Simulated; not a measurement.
# Bi2Ba2S8B2, a composed functional: a self-consistent calculation at fixed positions

Program: an electronic-structure code (development build), plane waves with its own PAW datasets. The cell matches entry 4316058 of the Crystallography Open Database, at 0.988 times its volume per atom.

## Input

Lengths are in Å, energies in eV and positions fractional. Keys for the starting density, mixing and convergence are left out.

```yaml
crystal:
  lattice:
    - [0.0, 6.221137, 0.0]
    - [7.465026, -3.110568, 0.0]
    - [1.51451, 0.0, -7.375479]
  atoms:
    - { symbol: Bi, position: [0.4535, 0.907, 0.2573] }
    - { symbol: Bi, position: [0.5465, 0.093, 0.7427] }
    - { symbol: Ba, position: [0.81908, 0.63816, 0.69226] }
    - { symbol: Ba, position: [0.18092, 0.36184, 0.30774] }
    - { symbol: S, position: [0.3411, 0.6822, 0.5497] }
    - { symbol: S, position: [0.6589, 0.3178, 0.4503] }
    - { symbol: S, position: [0.9657, 0.9314, 0.3195] }
    - { symbol: S, position: [0.0343, 0.0686, 0.6805] }
    - { symbol: S, position: [0.61098, 0.71916, 0.0688] }
    - { symbol: S, position: [0.89182, 0.28084, 0.9312] }
    - { symbol: S, position: [0.38902, 0.28084, 0.9312] }
    - { symbol: S, position: [0.10818, 0.71916, 0.0688] }
    - { symbol: B, position: [0.8969, 0.7938, 0.1556] }
    - { symbol: B, position: [0.1031, 0.2062, 0.8444] }
kpoints:
  mp_grid: { grid: [3, 3, 3], shift: [0.0, 0.0, 0.5] }
magnetization:
  spin_polarized: false
scf:
  occupations: { method: fermi_dirac }
  lower_state_search: "off"
hamiltonian:
  pseudopotentials: { kind: paw }
  xc: { exchange: { b88: 0.18, slater: 0.82 }, correlation: pbe }
basis:
  ecutwfc: 420
```

## Result

- Free energy: -42868.8564 eV per cell, -3062.0612 eV per atom (its zero depends on the PAW datasets)
- Energy extrapolated to zero smearing: -42868.8564 eV per cell
- Valence electrons: 104
- k-points at the start of the run: 10
- Spin: not polarised

Electrons near each atom are the smooth valence density's integral over a sphere (radii in Å: Bi 1.40, Ba 1.40, S 1.32, B 1.15). The spheres may overlap, only waves up to 11 Å⁻¹ are summed, and the values aren't ionic charges.

| Atom | Electrons |
|---|---|
| Bi 1 | 12.71 |
| Bi 2 | 12.71 |
| Ba 3 | 7.31 |
| Ba 4 | 7.31 |
| S 5 | 5.21 |
| S 6 | 5.21 |
| S 7 | 5.48 |
| S 8 | 5.48 |
| S 9 | 5.44 |
| S 10 | 5.44 |
| S 11 | 5.44 |
| S 12 | 5.44 |
| B 13 | 3.41 |
| B 14 | 3.41 |

Long-wave Fourier components of the smooth valence density, as the integral over the cell of the density times exp(-iG·r), in electrons:

| h k l | d, Å | Re | Im |
|---|---|---|---|
| 0 0 1 | 7.375 | 0.49 | 0.00 |
| 0 1 0 | 7.312 | 14.0 | 0.00 |
| 0 1 1 | 5.810 | 15.8 | 0.00 |
| 1 0 0 | 5.725 | -9.27 | 0.00 |
| 1 -1 0 | 5.725 | -9.27 | 0.00 |
| 0 1 -1 | 4.738 | -15.0 | 0.00 |
| 1 0 1 | 4.705 | -8.56 | 0.00 |
| 1 -1 -1 | 4.705 | -8.56 | 0.00 |
| 1 0 -1 | 4.359 | 11.9 | 0.00 |
| 1 -1 1 | 4.359 | 11.9 | 0.00 |
| 1 1 0 | 3.837 | -10.2 | 0.00 |
| 1 -2 0 | 3.837 | -10.2 | 0.00 |
| 0 0 2 | 3.688 | -16.8 | 0.00 |
| 0 2 0 | 3.656 | -9.85 | 0.00 |

This state isn't known to be the ground state.
